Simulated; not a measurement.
# VK3O8C, a composed functional: a self-consistent calculation at fixed positions

Program: an electronic-structure code (development build), plane waves with its own PAW datasets. The cell is strained, with displaced atoms. It was generated, and needn't be a real material.

## Input

Lengths are in Å, energies in eV and positions fractional. Keys for the starting density, mixing and convergence are left out.

```yaml
crystal:
  lattice:
    - [4.51118832, 4.44314752, 0.10111924]
    - [4.503554, -4.43575708, -0.00223869]
    - [2.99480886, -0.04978997, -4.7565781]
  atoms:
    - { symbol: V, position: [0.41999978, 0.42206686, 0.78599383] }
    - { symbol: K, position: [0.01354192, 0.00508332, 0.71167139] }
    - { symbol: K, position: [0.766487, 0.337543, 0.17007953] }
    - { symbol: K, position: [0.3322381, 0.7573477, 0.15978801] }
    - { symbol: O, position: [0.30285612, 0.3099223, 0.13868921] }
    - { symbol: O, position: [0.66580408, 0.66018959, 0.73814826] }
    - { symbol: O, position: [0.66381112, 0.65740138, 0.33788408] }
    - { symbol: O, position: [0.92172598, 0.92683081, 0.29976056] }
    - { symbol: O, position: [0.4448226, 0.17340015, 0.69008725] }
    - { symbol: O, position: [0.15494158, 0.46048911, 0.70804045] }
    - { symbol: O, position: [0.64052561, 0.24178581, 0.73419999] }
    - { symbol: O, position: [0.230737, 0.6619651, 0.73932426] }
    - { symbol: C, position: [0.75916325, 0.7564, 0.43558496] }
kpoints:
  mp_grid: { grid: [3, 3, 4], shift: [0.0, 0.0, 0.0] }
magnetization:
  spin_polarized: false
scf:
  occupations: { method: fermi_dirac, width: 0.0279 }
  lower_state_search: "off"
hamiltonian:
  pseudopotentials: { kind: paw }
  xc: { exchange: r2scan, correlation: pbe }
basis:
  ecutwfc: 500
```

## Result

- Free energy: -12347.0118 eV per cell, -949.7701 eV per atom (its zero depends on the PAW datasets)
- Energy extrapolated to zero smearing: -12347.0118 eV per cell
- Valence electrons: 92
- k-points at the start of the run: 19
- Spin: not polarised

Electrons near each atom are the smooth valence density's integral over a sphere (radii in Å: V 1.40, K 1.40, O 0.95, C 1.06). The spheres may overlap, only waves up to 11 Å⁻¹ are summed, and the values aren't ionic charges.

| Atom | Electrons |
|---|---|
| V 1 | 14.37 |
| K 2 | 7.84 |
| K 3 | 7.87 |
| K 4 | 7.86 |
| O 5 | 5.68 |
| O 6 | 5.82 |
| O 7 | 6.05 |
| O 8 | 5.97 |
| O 9 | 5.76 |
| O 10 | 5.74 |
| O 11 | 5.79 |
| O 12 | 5.74 |
| C 13 | 5.63 |

Long-wave Fourier components of the smooth valence density, as its integral over the cell times exp(-iG·r), in electrons:

| h k l | d, Å | Re | Im |
|---|---|---|---|
| 1 0 0 | 5.847 | -12.6 | -2.59 |
| 0 1 0 | 5.771 | -14.4 | -1.58 |
| 0 0 1 | 4.788 | -0.60 | 16.1 |
| 0 1 1 | 4.761 | 5.05 | -15.5 |
| 1 0 1 | 4.691 | 7.48 | -16.8 |
| 1 -1 0 | 4.439 | 17.6 | -1.31 |
| 1 1 1 | 4.285 | -12.4 | 2.65 |
| 1 1 0 | 3.840 | 13.5 | 12.0 |
| 1 -1 -1 | 3.292 | -7.61 | -2.51 |
| 1 -1 1 | 3.219 | -4.79 | 4.85 |
| 1 0 -1 | 3.158 | -13.9 | 0.23 |
| 0 1 -1 | 3.113 | -13.2 | 1.47 |
| 0 2 1 | 3.091 | 6.60 | 19.7 |
| 2 0 1 | 3.075 | 7.35 | 21.1 |

This state isn't known to be the ground state.
